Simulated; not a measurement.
# Th2Co2, PBE: a self-consistent calculation at fixed positions

Program: an electronic-structure code (development build), plane waves with its own PAW datasets. The cell is a known structure type with other elements put in, at an estimated volume, with no exact symmetry. It was generated, and needn't be a real material.

## Input

Lengths are in Å, energies in eV and positions fractional. Keys for the starting density, mixing and convergence are left out.

```yaml
crystal:
  lattice:
    - [3.720608, -0.046639, 0.044496]
    - [1.928143, -5.635744, 0.014161]
    - [-0.049493, -0.006184, -4.236138]
  atoms:
    - { symbol: Th, position: [0.104747, 0.71731, 0.746056] }
    - { symbol: Th, position: [0.914023, 0.259119, 0.212451] }
    - { symbol: Co, position: [0.425433, 0.181475, 0.755127], spin: 1.96, spin_axis: [0.0, 0.0, 1.0] }
    - { symbol: Co, position: [0.615542, 0.804285, 0.206091], spin: 1.96, spin_axis: [0.76997, 0.0, -0.63808] }
kpoints:
  mp_grid: { grid: [5, 3, 4], shift: [0.5, 0.5, 0.5] }
magnetization:
  noncollinear: true
  spin_orbit: false
scf:
  occupations: { method: gaussian, width: 0.0811 }
hamiltonian:
  pseudopotentials: { kind: paw }
  xc: pbe
basis:
  ecutwfc: 420
```

## Result

The moments were held by a constraint that the input above leaves out: spin_locking {"lock_directions": true}.

- Free energy: -36720.7636 eV per cell, -9180.1909 eV per atom (its zero depends on the PAW datasets)
- Energy extrapolated to zero smearing: -36720.7604 eV per cell
- Valence electrons: 58
- k-points at the start of the run: 30
- Spin: spinor wavefunctions, with every site's spin moment under 0.01 μB

Electrons near each atom are the smooth valence density's integral over a sphere (radii in Å: Th 1.40, Co 1.39). The spheres may overlap, only waves up to 11 Å⁻¹ are summed, and the values aren't ionic charges.

| Atom | Electrons |
|---|---|
| Th 1 | 8.66 |
| Th 2 | 8.66 |
| Co 3 | 16.76 |
| Co 4 | 16.76 |

Long-wave Fourier components of the smooth valence density, as its integral over the cell times exp(-iG·r), in electrons:

| h k l | d, Å | Re | Im |
|---|---|---|---|
| 0 1 0 | 5.611 | 9.46 | 0.36 |
| 0 0 1 | 4.235 | 5.87 | 0.73 |
| 1 1 0 | 3.557 | -18.0 | 2.00 |
| 1 0 0 | 3.505 | -13.9 | 2.40 |
| 0 1 1 | 3.386 | 16.4 | 2.39 |
| 0 1 -1 | 3.375 | -13.7 | 1.25 |
| 0 2 0 | 2.806 | -23.8 | -2.51 |
| 1 1 -1 | 2.753 | 15.8 | -2.75 |
| 1 0 -1 | 2.732 | -18.8 | 4.63 |
| 1 1 1 | 2.695 | -21.1 | -1.33 |
| 1 2 0 | 2.671 | -0.73 | -0.68 |
| 1 0 1 | 2.670 | 14.0 | 0.20 |
| 1 -1 0 | 2.605 | 1.31 | -0.38 |
| 0 2 1 | 2.342 | 12.7 | 2.77 |
